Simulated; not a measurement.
# As6Ca3Zn6, a composed functional: a self-consistent calculation at fixed positions

Program: an electronic-structure code (development build), plane waves with its own PAW datasets. The cell is a slab in vacuum. It was generated, and needn't be a real material.

## Input

Lengths are in Å, energies in eV and positions fractional. Keys for the starting density, mixing and convergence are left out.

```yaml
crystal:
  lattice:
    - [4.144337, 0.0, 0.0]
    - [-0.239688, 7.075988, 0.0]
    - [0.0, 0.0, 26.74784025]
  atoms:
    - { symbol: As, position: [0.243261, 0.251125, 0.42260055] }
    - { symbol: As, position: [0.721454, 0.278815, 0.5472148] }
    - { symbol: As, position: [0.228189, 0.283825, 0.67740894] }
    - { symbol: As, position: [0.353148, 0.690369, 0.32773382] }
    - { symbol: As, position: [0.8912, 0.763172, 0.46454256] }
    - { symbol: As, position: [0.260446, 0.740587, 0.58910781] }
    - { symbol: Ca, position: [0.730844, 0.000316, 0.3715429] }
    - { symbol: Ca, position: [0.207364, 0.005204, 0.50603717] }
    - { symbol: Ca, position: [0.768939, 0.020885, 0.64029192] }
    - { symbol: Zn, position: [0.224191, 0.634219, 0.4222314] }
    - { symbol: Zn, position: [0.772721, 0.610351, 0.53973148] }
    - { symbol: Zn, position: [0.229428, 0.61139, 0.68221733] }
    - { symbol: Zn, position: [0.265742, 0.401494, 0.31778267] }
    - { symbol: Zn, position: [0.805323, 0.381819, 0.46412994] }
    - { symbol: Zn, position: [0.239839, 0.403578, 0.5837287] }
kpoints:
  mp_grid: { grid: [4, 3, 1], shift: [0.0, 0.5, 0.0] }
magnetization:
  spin_polarized: false
scf:
  occupations: { method: fermi_dirac }
  lower_state_search: "off"
hamiltonian:
  pseudopotentials: { kind: paw }
  xc: { exchange: { pbe: 0.84, rpbe: 0.16 }, correlation: lda }
efield:
  axis: 3
  dipole_correction: true
basis:
  ecutwfc: 420
```

## Result

- Free energy: -55002.1241 eV per cell, -3666.8083 eV per atom (its zero depends on the PAW datasets)
- Energy extrapolated to zero smearing: -55002.0401 eV per cell
- Valence electrons: 192
- k-points at the start of the run: 7
- Spin: not polarised

Electrons near each atom are the smooth valence density's integral over a sphere (radii in Å: As 1.40, Ca 1.40, Zn 1.40). The spheres may overlap, only waves up to 11 Å⁻¹ are summed, and the values aren't ionic charges.

| Atom | Electrons |
|---|---|
| As 1 | 14.22 |
| As 2 | 14.44 |
| As 3 | 14.06 |
| As 4 | 14.22 |
| As 5 | 14.73 |
| As 6 | 14.26 |
| Ca 7 | 8.38 |
| Ca 8 | 8.70 |
| Ca 9 | 8.41 |
| Zn 10 | 11.64 |
| Zn 11 | 11.56 |
| Zn 12 | 11.11 |
| Zn 13 | 11.30 |
| Zn 14 | 11.49 |
| Zn 15 | 11.48 |

Long-wave Fourier components of the smooth valence density, as its integral over the cell times exp(-iG·r), in electrons:

| h k l | d, Å | Re | Im |
|---|---|---|---|
| 0 0 1 | 26.748 | -145 | 3.77 |
| 0 0 2 | 13.374 | 47.9 | -3.93 |
| 0 0 3 | 8.916 | 17.1 | 0.94 |
| 0 1 0 | 7.076 | -35.1 | 0.30 |
| 0 1 1 | 6.841 | 32.6 | -0.39 |
| 0 1 -1 | 6.841 | 14.3 | -0.93 |
| 0 0 4 | 6.687 | -16.1 | 1.82 |
| 0 1 2 | 6.255 | -9.71 | 2.98 |
| 0 1 -2 | 6.255 | 5.53 | -1.18 |
| 0 1 3 | 5.543 | -8.44 | -6.19 |
| 0 1 -3 | 5.543 | -2.42 | 6.27 |
| 0 0 5 | 5.350 | -11.8 | -2.47 |
| 0 1 4 | 4.860 | 6.27 | 7.07 |
| 0 1 -4 | 4.860 | -14.4 | -9.63 |

This state isn't known to be the ground state.
